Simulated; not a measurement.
# NiClO5, a composed functional: a self-consistent calculation at fixed positions

Program: an electronic-structure code (development build), plane waves with its own PAW datasets. The system is an isolated atom, molecule or cluster in a periodic box.

## Input

Lengths are in Å, energies in eV and positions fractional. Keys for the starting density, mixing and convergence are left out.

```yaml
crystal:
  lattice:
    - [13.982584, 0.0, 0.0]
    - [0.0, 13.982584, 0.0]
    - [0.0, 0.0, 13.982584]
  atoms:
    - { symbol: Ni, position: [0.5, 0.5, 0.5] }
    - { symbol: Cl, position: [0.647707597, 0.5, 0.5] }
    - { symbol: O, position: [0.5, 0.624127202, 0.5] }
    - { symbol: O, position: [0.375872798, 0.5, 0.5] }
    - { symbol: O, position: [0.5, 0.375872798, 0.5] }
    - { symbol: O, position: [0.5, 0.5, 0.624127202] }
    - { symbol: O, position: [0.5, 0.5, 0.375872798] }
kpoints:
  mp_grid: { grid: [1, 1, 1], shift: [0.0, 0.0, 0.0] }
magnetization:
  spin_polarized: false
scf:
  occupations: { method: fermi_dirac, width: 0.0199 }
  lower_state_search: "off"
hamiltonian:
  pseudopotentials: { kind: paw }
  xc: { exchange: slater, correlation: pbe }
total_charge: 1
basis:
  ecutwfc: 420
```

## Result

- Free energy: -9471.8628 eV per cell, -1353.1233 eV per atom (its zero depends on the PAW datasets)
- Energy extrapolated to zero smearing: -9471.8232 eV per cell
- Valence electrons: 54
- k-points at the start of the run: 1
- Spin: not polarised

Electrons near each atom are the smooth valence density's integral over a sphere (radii in Å: Ni 1.38, Cl 1.28, O 0.95). The spheres may overlap, only waves up to 11 Å⁻¹ are summed, and the values aren't ionic charges.

| Atom | Electrons |
|---|---|
| Ni 1 | 20.66 |
| Cl 2 | 5.93 |
| O 3 | 5.21 |
| O 4 | 5.19 |
| O 5 | 5.21 |
| O 6 | 5.21 |
| O 7 | 5.21 |

Long-wave Fourier components of the smooth valence density, as its integral over the cell times exp(-iG·r), in electrons:

| h k l | d, Å | Re | Im |
|---|---|---|---|
| 0 0 1 | 13.983 | -49.7 | 0.00 |
| 0 1 0 | 13.983 | -49.7 | 0.00 |
| 1 0 0 | 13.983 | -48.8 | 1.08 |
| 0 1 1 | 9.887 | 45.4 | 0.00 |
| 0 1 -1 | 9.887 | 45.4 | 0.00 |
| 1 0 1 | 9.887 | 44.6 | -0.98 |
| 1 0 -1 | 9.887 | 44.6 | -0.98 |
| 1 1 0 | 9.887 | 44.6 | -0.98 |
| 1 -1 0 | 9.887 | 44.6 | -0.98 |
| 1 1 1 | 8.073 | -40.6 | 0.89 |
| 1 1 -1 | 8.073 | -40.6 | 0.89 |
| 1 -1 1 | 8.073 | -40.6 | 0.89 |
| 1 -1 -1 | 8.073 | -40.6 | 0.89 |
| 0 0 2 | 6.991 | 39.3 | 0.00 |

This state isn't known to be the ground state.
